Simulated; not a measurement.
# SbZnPt, r2SCAN: a self-consistent calculation at fixed positions

Program: an electronic-structure code (development build), plane waves with its own PAW datasets. The cell is a known structure type with other elements put in, then strained and with its atoms displaced. It was generated, and needn't be a real material.

## Input

Lengths are in Å, energies in eV and positions fractional. Keys for the starting density, mixing and convergence are left out.

```yaml
crystal:
  lattice:
    - [-0.012514, 3.13664, 3.136485]
    - [3.140456, -0.011022, 3.134993]
    - [3.134165, 3.128856, -0.00473]
  atoms:
    - { symbol: Sb, position: [0.995126, 0.040386, 0.980011] }
    - { symbol: Zn, position: [0.489717, 0.491643, 0.535852] }
    - { symbol: Pt, position: [0.261412, 0.279273, 0.223072] }
kpoints:
  mp_grid: { grid: [5, 5, 5], shift: [0.5, 0.0, 0.5] }
magnetization:
  spin_polarized: false
scf:
  occupations: { method: fermi_dirac }
  lower_state_search: "off"
hamiltonian:
  pseudopotentials: { kind: paw }
  xc: r2scan
basis:
  ecutwfc: 500
```

## Result

- Free energy: -22362.8349 eV per cell, -7454.2783 eV per atom (its zero depends on the PAW datasets)
- Energy extrapolated to zero smearing: -22362.8146 eV per cell
- Valence electrons: 45
- k-points at the start of the run: 63
- Spin: not polarised

Electrons near each atom are the smooth valence density's integral over a sphere (radii in Å: Sb 1.40, Zn 1.40, Pt 1.40). The spheres may overlap, only waves up to 11 Å⁻¹ are summed, and the values aren't ionic charges.

| Atom | Electrons |
|---|---|
| Sb 1 | 13.15 |
| Zn 2 | 11.24 |
| Pt 3 | 17.14 |

Long-wave Fourier components of the smooth valence density, as its integral over the cell times exp(-iG·r), in electrons:

| h k l | d, Å | Re | Im |
|---|---|---|---|
| 1 0 0 | 3.634 | 0.02 | -13.0 |
| 0 1 0 | 3.632 | -1.72 | -15.5 |
| 0 0 1 | 3.622 | 3.22 | -9.14 |
| 1 1 1 | 3.615 | 2.00 | 12.6 |
| 0 1 1 | 3.143 | 6.25 | -2.50 |
| 1 0 1 | 3.138 | 6.27 | -1.07 |
| 1 1 0 | 3.138 | 6.54 | 1.87 |
| 1 -1 0 | 2.228 | 20.9 | 2.78 |
| 1 0 -1 | 2.223 | 20.5 | -0.43 |
| 0 1 -1 | 2.220 | 19.8 | -3.12 |
| 1 2 1 | 2.219 | 20.4 | -4.66 |
| 2 1 1 | 2.218 | 20.9 | -1.92 |
| 1 1 2 | 2.214 | 20.5 | -1.47 |
| 1 -1 -1 | 1.899 | -0.20 | 5.12 |

This state isn't known to be the ground state.
